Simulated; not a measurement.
# S4Cd3O, Hartree-Fock: a self-consistent calculation at fixed positions

Program: an electronic-structure code (development build), plane waves with its own PAW datasets. The cell is a known structure type with other elements put in, then strained and with its atoms displaced. It was generated, and needn't be a real material.

## Input

Lengths are in Å, energies in eV and positions fractional. Keys for the starting density, mixing and convergence are left out.

```yaml
crystal:
  lattice:
    - [-3.696695, 3.414357, 3.721939]
    - [3.519734, -3.458096, 3.588717]
    - [3.85565, 3.617051, -3.765678]
  atoms:
    - { symbol: S, position: [0.355306, 0.348975, 0.362292] }
    - { symbol: S, position: [0.637879, 0.993498, 0.003947] }
    - { symbol: S, position: [0.00387, 0.98958, 0.63159] }
    - { symbol: S, position: [0.997425, 0.629095, 0.00385] }
    - { symbol: Cd, position: [0.00201, 0.516128, 0.505868] }
    - { symbol: Cd, position: [0.508693, 0.006052, 0.512391] }
    - { symbol: Cd, position: [0.508875, 0.48653, 0.994247] }
    - { symbol: O, position: [0.002781, 0.010697, 0.006322] }
kpoints:
  mp_grid: { grid: [2, 2, 2], shift: [0, 0, 0] }
magnetization:
  spin_polarized: false
scf:
  occupations: { method: fermi_dirac, width: 0.041 }
hamiltonian:
  pseudopotentials: { kind: paw }
  xc: hf
basis:
  ecutwfc: 420
```

## Result

The hybrid ran on the mesh above. Its free energy and density were then corrected to a 4×4×4 mesh, by adding the change that a PBE run showed between the two meshes.

- Free energy: -28694.1639 eV per cell, -3586.7705 eV per atom (its zero depends on the PAW datasets)
- Valence electrons: 90
- k-points at the start of the run: 8
- Spin: not polarised

Electrons near each atom are the smooth valence density's integral over a sphere (radii in Å: S 1.32, Cd 1.40, O 0.95). The spheres may overlap, only waves up to 11 Å⁻¹ are summed, and the values aren't ionic charges.

| Atom | Electrons |
|---|---|
| S 1 | 5.02 |
| S 2 | 5.00 |
| S 3 | 5.19 |
| S 4 | 5.16 |
| Cd 5 | 18.29 |
| Cd 6 | 18.28 |
| Cd 7 | 18.28 |
| O 8 | 5.30 |

Long-wave Fourier components of the smooth valence density, as its integral over the cell times exp(-iG·r), in electrons:

| h k l | d, Å | Re | Im |
|---|---|---|---|
| 1 0 -1 | 5.314 | -8.57 | 2.13 |
| 0 0 1 | 5.198 | -8.41 | 2.10 |
| 0 1 -1 | 5.091 | -8.96 | -2.41 |
| 0 1 0 | 5.066 | -8.04 | -0.52 |
| 1 0 0 | 5.037 | -7.62 | 1.41 |
| 1 -1 0 | 4.976 | -8.35 | -3.79 |
| 1 -1 -1 | 3.682 | 40.0 | 0.97 |
| 1 1 -1 | 3.652 | 40.4 | -2.38 |
| 1 -1 1 | 3.513 | 39.9 | -1.59 |
| 1 0 -2 | 3.080 | -10.2 | 8.26 |
| 1 1 -2 | 3.048 | -10.9 | 5.68 |
| 0 1 -2 | 2.985 | -10.9 | 8.08 |
| 2 0 -1 | 2.979 | -10.3 | -8.03 |
| 2 -1 -1 | 2.975 | -10.5 | -1.35 |

This state isn't known to be the ground state.
